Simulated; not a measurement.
# NBa, a composed functional: a self-consistent calculation at fixed positions

Program: an electronic-structure code (development build), plane waves with its own PAW datasets. The system is an isolated atom, molecule or cluster in a periodic box.

## Input

Lengths are in Å, energies in eV and positions fractional. Keys for the starting density, mixing and convergence are left out.

```yaml
crystal:
  lattice:
    - [11.034377, 0.0, 0.0]
    - [0.0, 12.258077, 0.0]
    - [0.0, 0.0, 14.204211]
  atoms:
    - { symbol: "N", position: [0.103461, 0.142668, 0.695924] }
    - { symbol: Ba, position: [0.146563, 0.267391, 0.853279] }
kpoints:
  mp_grid: { grid: [1, 1, 1], shift: [0.0, 0.0, 0.0] }
magnetization:
  spin_polarized: false
scf:
  occupations: { method: fermi_dirac, width: 0.0953 }
  lower_state_search: "off"
hamiltonian:
  pseudopotentials: { kind: paw }
  xc: { exchange: { pbe: 0.25, slater: 0.75 }, correlation: lda }
basis:
  ecutwfc: 420
```

## Result

- Free energy: -6209.9730 eV per cell, -3104.9865 eV per atom (its zero depends on the PAW datasets)
- Energy extrapolated to zero smearing: -6209.8433 eV per cell
- Valence electrons: 15
- k-points at the start of the run: 1
- Spin: not polarised

Electrons near each atom are the smooth valence density's integral over a sphere (radii in Å: N 1.02, Ba 1.40). The spheres may overlap, only waves up to 11 Å⁻¹ are summed, and the values aren't ionic charges.

| Atom | Electrons |
|---|---|
| N 1 | 4.24 |
| Ba 2 | 7.32 |

Long-wave Fourier components of the smooth valence density, as its integral over the cell times exp(-iG·r), in electrons:

| h k l | d, Å | Re | Im |
|---|---|---|---|
| 0 0 1 | 14.204 | 3.48 | 12.2 |
| 0 1 0 | 12.258 | 2.47 | -12.9 |
| 1 0 0 | 11.034 | 9.52 | -10.1 |
| 0 1 1 | 9.280 | 8.69 | -1.03 |
| 0 1 -1 | 9.280 | -12.2 | -6.04 |
| 1 0 1 | 8.714 | 9.71 | 5.02 |
| 1 0 -1 | 8.714 | -6.59 | -10.8 |
| 1 1 0 | 8.201 | -6.74 | -9.34 |
| 1 -1 0 | 8.201 | 10.9 | 6.83 |
| 1 1 1 | 7.102 | 3.97 | -5.60 |
| 1 1 -1 | 7.102 | -12.0 | 4.45 |
| 1 -1 1 | 7.102 | -3.65 | 11.9 |
| 1 -1 -1 | 7.102 | 7.03 | -6.29 |
| 0 0 2 | 7.102 | -5.98 | 4.01 |

This state isn't known to be the ground state.
